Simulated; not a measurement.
# Ba2Cl2Zn2, a composed functional: a self-consistent calculation at fixed positions

Program: an electronic-structure code (development build), plane waves with its own PAW datasets. The cell is a known structure type with other elements put in, at an estimated volume. It was generated, and needn't be a real material.

## Input

Lengths are in Å, energies in eV and positions fractional. Keys for the starting density, mixing and convergence are left out.

```yaml
crystal:
  lattice:
    - [2.286639, 3.960572, 0.0]
    - [-2.286639, 3.960572, 0.0]
    - [0.0, 0.0, 10.094154]
  atoms:
    - { symbol: Ba, position: [0.0, 0.0, 0.0] }
    - { symbol: Ba, position: [0.0, 0.0, 0.5] }
    - { symbol: Cl, position: [0.3333, 0.3334, 0.25] }
    - { symbol: Cl, position: [0.6666, 0.6667, 0.75] }
    - { symbol: Zn, position: [0.3333, 0.3334, 0.75] }
    - { symbol: Zn, position: [0.6666, 0.6667, 0.25] }
kpoints:
  mp_grid: { grid: [5, 5, 2], shift: [0.0, 0.0, 0.5] }
magnetization:
  spin_polarized: false
scf:
  occupations: { method: fermi_dirac }
  lower_state_search: "off"
hamiltonian:
  pseudopotentials: { kind: paw }
  xc: { exchange: { b88: 0.46, rpbe: 0.54 }, correlation: pbesol }
basis:
  ecutwfc: 420
```

## Result

- Free energy: -20792.6855 eV per cell, -3465.4476 eV per atom (its zero depends on the PAW datasets)
- Energy extrapolated to zero smearing: -20792.6110 eV per cell
- Valence electrons: 58
- k-points at the start of the run: 9
- Spin: not polarised

Electrons near each atom are the smooth valence density's integral over a sphere (radii in Å: Ba 1.40, Cl 1.28, Zn 1.40). The spheres may overlap, only waves up to 11 Å⁻¹ are summed, and the values aren't ionic charges.

| Atom | Electrons |
|---|---|
| Ba 1 | 7.33 |
| Ba 2 | 7.33 |
| Cl 3 | 6.22 |
| Cl 4 | 6.22 |
| Zn 5 | 11.08 |
| Zn 6 | 11.08 |

Long-wave Fourier components of the smooth valence density, as its integral over the cell times exp(-iG·r), in electrons:

| h k l | d, Å | Re | Im |
|---|---|---|---|
| 0 0 2 | 5.047 | -18.9 | 0.00 |
| 1 0 0 | 3.961 | -4.40 | 0.00 |
| 0 1 0 | 3.961 | -4.40 | 0.00 |
| 1 1 0 | 3.961 | -4.39 | 0.00 |
| 1 0 1 | 3.687 | 8.58 | 0.00 |
| 1 0 -1 | 3.687 | -8.58 | 0.00 |
| 0 1 1 | 3.687 | 8.58 | 0.00 |
| 0 1 -1 | 3.687 | -8.58 | 0.00 |
| 1 1 1 | 3.687 | -8.58 | 0.00 |
| 1 1 -1 | 3.687 | 8.58 | 0.00 |
| 1 0 2 | 3.116 | 19.6 | 0.00 |
| 1 0 -2 | 3.116 | 19.6 | 0.00 |
| 0 1 2 | 3.116 | 19.6 | 0.00 |
| 0 1 -2 | 3.116 | 19.6 | 0.00 |

This state isn't known to be the ground state.
